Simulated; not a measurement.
# Rh3BrSiLa, a composed functional: a self-consistent calculation at fixed positions

Program: an electronic-structure code (development build), plane waves with its own PAW datasets. The cell is a crystal's, with a point defect. It was generated, and needn't be a real material.

## Input

Lengths are in Å, energies in eV and positions fractional. Keys for the starting density, mixing and convergence are left out.

```yaml
crystal:
  lattice:
    - [5.904718, -0.040532, -0.107933]
    - [-2.987461, 5.423846, 0.039601]
    - [-0.061829, -0.009502, 3.620588]
  atoms:
    - { symbol: Rh, position: [0.549073, 0.984093, 0.46097] }
    - { symbol: Rh, position: [0.480943, 0.44736, 0.461373] }
    - { symbol: Rh, position: [0.892511, 0.432727, 0.463603] }
    - { symbol: Br, position: [0.33394, 0.686849, 0.011438] }
    - { symbol: Si, position: [0.668545, 0.337151, 0.906509] }
    - { symbol: La, position: [0.938367, 0.923896, 0.969973] }
kpoints:
  mp_grid: { grid: [4, 4, 5], shift: [0.5, 0.0, 0.5] }
magnetization:
  spin_polarized: false
scf:
  occupations: { method: gaussian, width: 0.0669 }
  lower_state_search: "off"
hamiltonian:
  pseudopotentials: { kind: paw }
  xc: { exchange: r2scan, correlation: pbesol }
basis:
  ecutwfc: 500
```

## Result

- Free energy: -28985.5598 eV per cell, -4830.9266 eV per atom (its zero depends on the PAW datasets)
- Energy extrapolated to zero smearing: -28985.5554 eV per cell
- Valence electrons: 73
- k-points at the start of the run: 40
- Spin: not polarised

Electrons near each atom are the smooth valence density's integral over a sphere (radii in Å: Rh 1.40, Br 1.40, Si 1.40, La 1.40). The spheres may overlap, only waves up to 11 Å⁻¹ are summed, and the values aren't ionic charges.

| Atom | Electrons |
|---|---|
| Rh 1 | 16.53 |
| Rh 2 | 16.48 |
| Rh 3 | 16.81 |
| Br 4 | 6.46 |
| Si 5 | 4.65 |
| La 6 | 8.16 |

Long-wave Fourier components of the smooth valence density, as its integral over the cell times exp(-iG·r), in electrons:

| h k l | d, Å | Re | Im |
|---|---|---|---|
| 0 1 0 | 5.403 | -9.29 | -3.31 |
| 1 -1 0 | 5.209 | -10.1 | 0.18 |
| 1 0 0 | 5.150 | -13.9 | 12.5 |
| 0 0 1 | 3.619 | -25.7 | -7.05 |
| 1 -2 0 | 3.093 | -0.74 | 7.97 |
| 1 1 0 | 3.056 | 0.78 | -0.06 |
| 0 1 -1 | 3.015 | 12.1 | 7.99 |
| 1 -1 -1 | 3.013 | 10.6 | -0.91 |
| 1 0 -1 | 3.009 | 12.9 | -12.5 |
| 0 1 1 | 2.999 | 9.64 | 12.7 |
| 2 -1 0 | 2.951 | -1.63 | -13.0 |
| 1 -1 1 | 2.933 | 11.6 | 4.55 |
| 1 0 1 | 2.915 | 14.6 | -5.06 |
| 0 2 0 | 2.702 | 23.7 | 17.1 |

This state isn't known to be the ground state.
